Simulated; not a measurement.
# Cs2Ag6Se4, BLYP: a self-consistent calculation at fixed positions

Program: an electronic-structure code (development build), plane waves with its own PAW datasets. The cell is a known structure type with other elements put in, at an estimated volume, with no exact symmetry. It was generated, and needn't be a real material.

## Input

Lengths are in Å, energies in eV and positions fractional. Keys for the starting density, mixing and convergence are left out.

```yaml
crystal:
  lattice:
    - [0.06544086, 4.40880855, 0.08769453]
    - [8.49073984, -2.08105196, -0.12552008]
    - [3.64303157, -0.11429273, -8.1882015]
  atoms:
    - { symbol: Cs, position: [0.13729, 0.276757, 0.954716] }
    - { symbol: Cs, position: [0.871387, 0.723246, 0.055951] }
    - { symbol: Ag, position: [0.581631, 0.185852, 0.36616] }
    - { symbol: Ag, position: [0.437804, 0.825289, 0.635301] }
    - { symbol: Se, position: [0.541659, 0.047553, 0.760847] }
    - { symbol: Se, position: [0.485962, 0.951032, 0.246574] }
    - { symbol: Ag, position: [0.049064, 0.122931, 0.586366] }
    - { symbol: Ag, position: [0.961831, 0.884559, 0.402527] }
    - { symbol: Se, position: [0.230717, 0.395846, 0.301129] }
    - { symbol: Se, position: [0.814676, 0.609371, 0.672481] }
    - { symbol: Ag, position: [0.700724, 0.390784, 0.551974] }
    - { symbol: Ag, position: [0.309586, 0.628493, 0.438406] }
kpoints:
  mp_grid: { grid: [4, 3, 3], shift: [0.0, 0.0, 0.0] }
magnetization:
  spin_polarized: false
scf:
  occupations: { method: fermi_dirac, width: 0.0224 }
  lower_state_search: "off"
hamiltonian:
  pseudopotentials: { kind: paw }
  xc: blyp
basis:
  ecutwfc: 420
```

## Result

- Free energy: -78938.1491 eV per cell, -6578.1791 eV per atom (its zero depends on the PAW datasets)
- Energy extrapolated to zero smearing: -78938.1490 eV per cell
- Valence electrons: 196
- k-points at the start of the run: 19
- Spin: not polarised

Electrons near each atom are the smooth valence density's integral over a sphere (radii in Å: Cs 1.40, Ag 1.40, Se 1.40). The spheres may overlap, only waves up to 11 Å⁻¹ are summed, and the values aren't ionic charges.

| Atom | Electrons |
|---|---|
| Cs 1 | 6.70 |
| Cs 2 | 6.70 |
| Ag 3 | 18.12 |
| Ag 4 | 18.08 |
| Se 5 | 15.10 |
| Se 6 | 15.17 |
| Ag 7 | 18.14 |
| Ag 8 | 18.21 |
| Se 9 | 15.06 |
| Se 10 | 15.11 |
| Ag 11 | 18.09 |
| Ag 12 | 18.09 |

Long-wave Fourier components of the smooth valence density, as the integral over the cell of the density times exp(-iG·r), in electrons:

| h k l | d, Å | Re | Im |
|---|---|---|---|
| 0 0 1 | 8.148 | -83.2 | -3.45 |
| 0 1 0 | 7.749 | 17.7 | 0.95 |
| 0 1 1 | 7.344 | -5.18 | -0.53 |
| 0 1 -1 | 4.720 | 7.31 | -2.58 |
| 0 1 2 | 4.448 | -8.64 | 3.00 |
| 1 0 0 | 4.286 | -20.5 | 2.08 |
| 0 2 1 | 4.252 | 24.2 | 2.50 |
| 1 -1 0 | 4.189 | -17.9 | 0.90 |
| 0 0 2 | 4.074 | -4.41 | 0.00 |
| 1 -1 -1 | 3.978 | -5.50 | 5.67 |
| 1 0 1 | 3.917 | -15.3 | -0.17 |
| 0 2 0 | 3.874 | 3.63 | 0.94 |
| 1 0 -1 | 3.680 | 24.2 | -4.20 |
| 0 2 2 | 3.672 | -28.7 | -5.27 |

This state isn't known to be the ground state.
